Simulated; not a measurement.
# CrO2Pd, r2SCAN +U: a self-consistent calculation at fixed positions

Program: an electronic-structure code (development build), plane waves with its own PAW datasets. The cell is a known structure type with other elements put in, at an estimated volume. It was generated, and needn't be a real material.

## Input

Lengths are in Å, energies in eV and positions fractional. Keys for the starting density, mixing and convergence are left out.

```yaml
crystal:
  lattice:
    - [2.837219, 0.0, 0.0]
    - [-1.418609, 2.457107, 0.0]
    - [0.0, -1.638068, 5.864536]
  atoms:
    - { symbol: Cr, position: [0.5, 0.0, 0.5], spin: 3.0 }
    - { symbol: O, position: [0.1119, 0.2238, 0.3357] }
    - { symbol: O, position: [0.8881, 0.7762, 0.6643] }
    - { symbol: Pd, position: [0.0, 0.0, 0.0], spin: 1.0 }
kpoints:
  mp_grid: { grid: [7, 7, 3], shift: [0.0, 0.5, 0.0] }
magnetization:
  spin_polarized: true
scf:
  occupations: { method: fermi_dirac }
hamiltonian:
  pseudopotentials: { kind: paw }
  xc: r2scan
  hubbard:
    projectors: all-electron-ortho-atomic
    sites:
      - { species: Cr, l: d, u_eff: 5.15 }
      - { species: Pd, l: d, u_eff: 3.65 }
    double_counting: amf
basis:
  ecutwfc: 500
```

## Result

- Free energy: -11509.2998 eV per cell, -2877.3250 eV per atom (its zero depends on the PAW datasets)
- Energy extrapolated to zero smearing: -11509.2964 eV per cell
- Valence electrons: 44
- k-points at the start of the run: 44
- Spin: collinear
- Total spin moment of the cell: about 1.0 μB

Electrons near each atom are the smooth valence density's integral over a sphere (radii in Å: Cr 1.40, O 0.95, Pd 1.40). The spheres may overlap, only waves up to 11 Å⁻¹ are summed, and the values aren't ionic charges. The spin moments are the program's own, from other spheres that don't overlap.

| Atom | Electrons | Spin moment, μB |
|---|---|---|
| Cr 1 | 14.96 | 0.70 |
| O 2 | 5.94 | 0.07 |
| O 3 | 5.94 | 0.07 |
| Pd 4 | 17.51 | 0.03 |

Long-wave Fourier components of the smooth valence density, as its integral over the cell times exp(-iG·r), in electrons:

| h k l | d, Å | Re | Im |
|---|---|---|---|
| 0 0 1 | 5.864 | -2.13 | 0.00 |
| 0 0 2 | 2.932 | 16.5 | 0.00 |
| 1 0 0 | 2.433 | 7.30 | 0.00 |
| 1 -1 0 | 2.433 | 7.30 | 0.00 |
| 0 1 -1 | 2.433 | 7.27 | 0.00 |
| 1 0 -1 | 2.366 | 18.2 | 0.00 |
| 0 1 0 | 2.366 | 18.2 | 0.00 |
| 1 -1 1 | 2.366 | 18.2 | 0.00 |
| 0 1 -2 | 2.145 | 8.92 | 0.00 |
| 1 0 1 | 2.145 | 8.95 | 0.00 |
| 1 -1 -1 | 2.145 | 8.95 | 0.00 |
| 1 -1 2 | 2.015 | -4.94 | 0.00 |
| 1 0 -2 | 2.015 | -4.94 | 0.00 |
| 0 1 1 | 2.015 | -4.96 | 0.00 |

This state isn't known to be the ground state.
